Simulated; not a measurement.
# Bi4P4O16, a composed functional: a self-consistent calculation at fixed positions

Program: an electronic-structure code (development build), plane waves with its own PAW datasets. The cell is disordered. It was generated, and needn't be a real material.

## Input

Lengths are in Å, energies in eV and positions fractional. Keys for the starting density, mixing and convergence are left out.

```yaml
crystal:
  lattice:
    - [7.270015, 0.547901, 1.014662]
    - [-0.66465, 6.352458, 0.925545]
    - [-0.719026, 0.500359, 7.057243]
  atoms:
    - { symbol: Bi, position: [0.386691, 0.381084, 0.834205] }
    - { symbol: Bi, position: [0.019391, 0.535209, 0.108314] }
    - { symbol: Bi, position: [0.965823, 0.897598, 0.344445] }
    - { symbol: Bi, position: [0.034558, 0.293828, 0.572186] }
    - { symbol: P, position: [0.26406, 0.209162, 0.236125] }
    - { symbol: P, position: [0.178093, 0.733808, 0.668495] }
    - { symbol: P, position: [0.437504, 0.896573, 0.41597] }
    - { symbol: P, position: [0.731991, 0.590643, 0.849188] }
    - { symbol: O, position: [0.678847, 0.727897, 0.541469] }
    - { symbol: O, position: [0.620898, 0.756536, 0.082127] }
    - { symbol: O, position: [0.337713, 0.733257, 0.943166] }
    - { symbol: O, position: [0.078018, 0.086317, 0.002818] }
    - { symbol: O, position: [0.778681, 0.979837, 0.637296] }
    - { symbol: O, position: [0.519403, 0.89606, 0.741782] }
    - { symbol: O, position: [0.50484, 0.020925, 0.980914] }
    - { symbol: O, position: [0.375201, 0.178785, 0.55723] }
    - { symbol: O, position: [0.334769, 0.505458, 0.423727] }
    - { symbol: O, position: [0.278456, 0.888092, 0.14652] }
    - { symbol: O, position: [0.443932, 0.511821, 0.155564] }
    - { symbol: O, position: [0.247226, 0.016807, 0.802077] }
    - { symbol: O, position: [0.745952, 0.222369, 0.810605] }
    - { symbol: O, position: [0.643164, 0.22947, 0.494027] }
    - { symbol: O, position: [0.730652, 0.594498, 0.318046] }
    - { symbol: O, position: [0.953752, 0.868447, 0.839958] }
kpoints:
  mp_grid: { grid: [3, 3, 3], shift: [0.5, 0.0, 0.0] }
magnetization:
  spin_polarized: false
scf:
  occupations: { method: fermi_dirac }
  lower_state_search: "off"
hamiltonian:
  pseudopotentials: { kind: paw }
  xc: { exchange: slater, correlation: none }
basis:
  ecutwfc: 420
```

## Result

- Free energy: -58748.1526 eV per cell, -2447.8397 eV per atom (its zero depends on the PAW datasets)
- Energy extrapolated to zero smearing: -58747.8202 eV per cell
- Valence electrons: 176
- k-points at the start of the run: 14
- Spin: not polarised

Electrons near each atom are the smooth valence density's integral over a sphere (radii in Å: Bi 1.40, P 1.39, O 0.95). The spheres may overlap, only waves up to 11 Å⁻¹ are summed, and the values aren't ionic charges.

| Atom | Electrons |
|---|---|
| Bi 1 | 12.59 |
| Bi 2 | 12.64 |
| Bi 3 | 12.62 |
| Bi 4 | 12.55 |
| P 5 | 4.20 |
| P 6 | 4.15 |
| P 7 | 3.94 |
| P 8 | 3.92 |
| O 9 | 5.32 |
| O 10 | 5.19 |
| O 11 | 5.27 |
| O 12 | 5.26 |
| O 13 | 5.21 |
| O 14 | 5.21 |
| O 15 | 5.20 |
| O 16 | 5.30 |
| O 17 | 5.26 |
| O 18 | 5.29 |
| O 19 | 5.22 |
| O 20 | 5.28 |
| O 21 | 5.22 |
| O 22 | 5.15 |
| O 23 | 5.23 |
| O 24 | 5.29 |

Long-wave Fourier components of the smooth valence density, as its integral over the cell times exp(-iG·r), in electrons:

| h k l | d, Å | Re | Im |
|---|---|---|---|
| 1 0 0 | 7.353 | -1.08 | -12.1 |
| 0 0 1 | 6.927 | 2.28 | 9.99 |
| 0 1 0 | 6.292 | 6.59 | 5.93 |
| 0 1 1 | 5.279 | 12.5 | 24.4 |
| 1 0 1 | 5.160 | -6.53 | -24.5 |
| 1 0 -1 | 4.932 | -5.11 | -1.91 |
| 1 -1 0 | 4.825 | 14.5 | 3.01 |
| 1 1 0 | 4.737 | -6.54 | 1.94 |
| 1 1 1 | 4.327 | -1.69 | -4.69 |
| 1 -1 -1 | 4.250 | -1.16 | -2.58 |
| 0 1 -1 | 4.214 | -20.0 | -0.22 |
| 1 -1 1 | 3.721 | -15.7 | -10.2 |
| 2 0 0 | 3.676 | 11.2 | 8.64 |
| 1 1 -1 | 3.595 | 6.05 | -5.39 |

This state isn't known to be the ground state.
